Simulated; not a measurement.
# Cd2Nd, a composed functional: a self-consistent calculation at fixed positions

Program: an electronic-structure code (development build), plane waves with its own PAW datasets. The cell is a known structure type with other elements put in, at an estimated volume. It was generated, and needn't be a real material.

## Input

Lengths are in Å, energies in eV and positions fractional. Keys for the starting density, mixing and convergence are left out.

```yaml
crystal:
  lattice:
    - [4.868958, 0.0, 0.0]
    - [-2.434479, 4.216643, 0.0]
    - [0.0, 0.0, 3.494848]
  atoms:
    - { symbol: Cd, position: [0.3333, 0.6667, 0.46] }
    - { symbol: Cd, position: [0.6667, 0.3333, 0.54] }
    - { symbol: Nd, position: [0.0, 0.0, 0.0] }
kpoints:
  mp_grid: { grid: [4, 4, 5], shift: [0.0, 0.0, 0.5] }
magnetization:
  spin_polarized: false
scf:
  occupations: { method: fermi_dirac }
  lower_state_search: standard
hamiltonian:
  pseudopotentials: { kind: paw }
  xc: { exchange: r2scan, correlation: pbe }
basis:
  ecutwfc: 500
```

## Result

- Free energy: -23877.8984 eV per cell, -7959.2995 eV per atom (its zero depends on the PAW datasets)
- Energy extrapolated to zero smearing: -23877.7132 eV per cell
- Valence electrons: 54
- k-points at the start of the run: 27
- Spin: not polarised

Electrons near each atom are the smooth valence density's integral over a sphere (radii in Å: Cd 1.40, Nd 1.40). The spheres may overlap, only waves up to 11 Å⁻¹ are summed, and the values aren't ionic charges.

| Atom | Electrons |
|---|---|
| Cd 1 | 18.89 |
| Cd 2 | 18.89 |
| Nd 3 | 11.55 |

Long-wave Fourier components of the smooth valence density, as its integral over the cell times exp(-iG·r), in electrons:

| h k l | d, Å | Re | Im |
|---|---|---|---|
| 1 0 0 | 4.217 | -7.00 | 0.00 |
| 0 1 0 | 4.217 | -7.00 | 0.00 |
| 1 -1 0 | 4.217 | -7.02 | 0.00 |
| 0 0 1 | 3.495 | -20.9 | 0.00 |
| 0 1 1 | 2.691 | 23.0 | 0.00 |
| 0 1 -1 | 2.691 | 12.3 | 0.00 |
| 1 0 1 | 2.691 | 12.3 | 0.00 |
| 1 0 -1 | 2.691 | 23.0 | 0.00 |
| 1 -1 1 | 2.691 | 23.0 | 0.00 |
| 1 -1 -1 | 2.691 | 12.3 | 0.00 |
| 1 1 0 | 2.434 | 27.5 | 0.00 |
| 2 -1 0 | 2.434 | 27.5 | 0.00 |
| 1 -2 0 | 2.434 | 27.5 | 0.00 |
| 2 0 0 | 2.108 | -6.17 | 0.00 |

This state isn't known to be the ground state.
